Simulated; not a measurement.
# Hf2Ge2Te8, PBE: a self-consistent calculation at fixed positions

Program: an electronic-structure code (development build), plane waves with its own PAW datasets. The cell is strained, with displaced atoms. It was generated, and needn't be a real material.

## Input

Lengths are in Å, energies in eV and positions fractional. Keys for the starting density, mixing and convergence are left out.

```yaml
crystal:
  lattice:
    - [3.959087, 0.003261, 0.003499]
    - [1.973007, -7.917684, 0.014444]
    - [-0.009647, 0.017464, -10.909173]
  atoms:
    - { symbol: Hf, position: [0.651744, 0.701093, 0.775168] }
    - { symbol: Hf, position: [0.328662, 0.291319, 0.268815] }
    - { symbol: Ge, position: [0.248019, 0.538976, 0.460858] }
    - { symbol: Ge, position: [0.770094, 0.461011, 0.957235] }
    - { symbol: Te, position: [0.041484, 0.966254, 0.729399] }
    - { symbol: Te, position: [0.022837, 0.032607, 0.243512] }
    - { symbol: Te, position: [0.141392, 0.802357, 0.980332] }
    - { symbol: Te, position: [0.85428, 0.189342, 0.465985] }
    - { symbol: Te, position: [0.290452, 0.45931, 0.710425] }
    - { symbol: Te, position: [0.742421, 0.564056, 0.200192] }
    - { symbol: Te, position: [0.323997, 0.241089, 0.001467] }
    - { symbol: Te, position: [0.654621, 0.752008, 0.499027] }
kpoints:
  mp_grid: { grid: [5, 3, 2], shift: [0.0, 0.0, 0.0] }
magnetization:
  spin_polarized: false
scf:
  occupations: { method: cold, width: 0.2337 }
  lower_state_search: "off"
hamiltonian:
  pseudopotentials: { kind: paw }
  xc: pbe
basis:
  ecutwfc: 420
```

## Result

- Free energy: -95876.7863 eV per cell, -7989.7322 eV per atom (its zero depends on the PAW datasets)
- Energy extrapolated to zero smearing: -95876.8012 eV per cell
- Valence electrons: 208
- k-points at the start of the run: 16
- Spin: not polarised

Electrons near each atom are the smooth valence density's integral over a sphere (radii in Å: Hf 1.40, Ge 1.40, Te 1.40). The spheres may overlap, only waves up to 11 Å⁻¹ are summed, and the values aren't ionic charges.

| Atom | Electrons |
|---|---|
| Hf 1 | 23.96 |
| Hf 2 | 23.94 |
| Ge 3 | 12.85 |
| Ge 4 | 12.88 |
| Te 5 | 14.08 |
| Te 6 | 14.17 |
| Te 7 | 14.03 |
| Te 8 | 14.10 |
| Te 9 | 14.19 |
| Te 10 | 14.13 |
| Te 11 | 14.17 |
| Te 12 | 14.18 |

Long-wave Fourier components of the smooth valence density, as the integral over the cell of the density times exp(-iG·r), in electrons:

| h k l | d, Å | Re | Im |
|---|---|---|---|
| 0 0 1 | 10.909 | 0.75 | -1.25 |
| 0 1 0 | 7.919 | -26.8 | 2.10 |
| 0 1 -1 | 6.418 | 42.2 | 2.95 |
| 0 1 1 | 6.399 | -46.5 | -2.68 |
| 0 0 2 | 5.455 | -19.2 | 14.4 |
| 0 1 -2 | 4.499 | -5.09 | 3.63 |
| 0 1 2 | 4.485 | -1.23 | -2.61 |
| 0 2 0 | 3.960 | -15.8 | -6.06 |
| 1 0 0 | 3.842 | 1.54 | -6.13 |
| 1 1 0 | 3.839 | -3.39 | -7.07 |
| 0 2 -1 | 3.726 | 3.57 | 10.8 |
| 0 2 1 | 3.718 | -8.08 | 18.8 |
| 0 0 3 | 3.636 | 0.24 | -2.50 |
| 1 0 -1 | 3.625 | 14.9 | 0.42 |

This state isn't known to be the ground state.
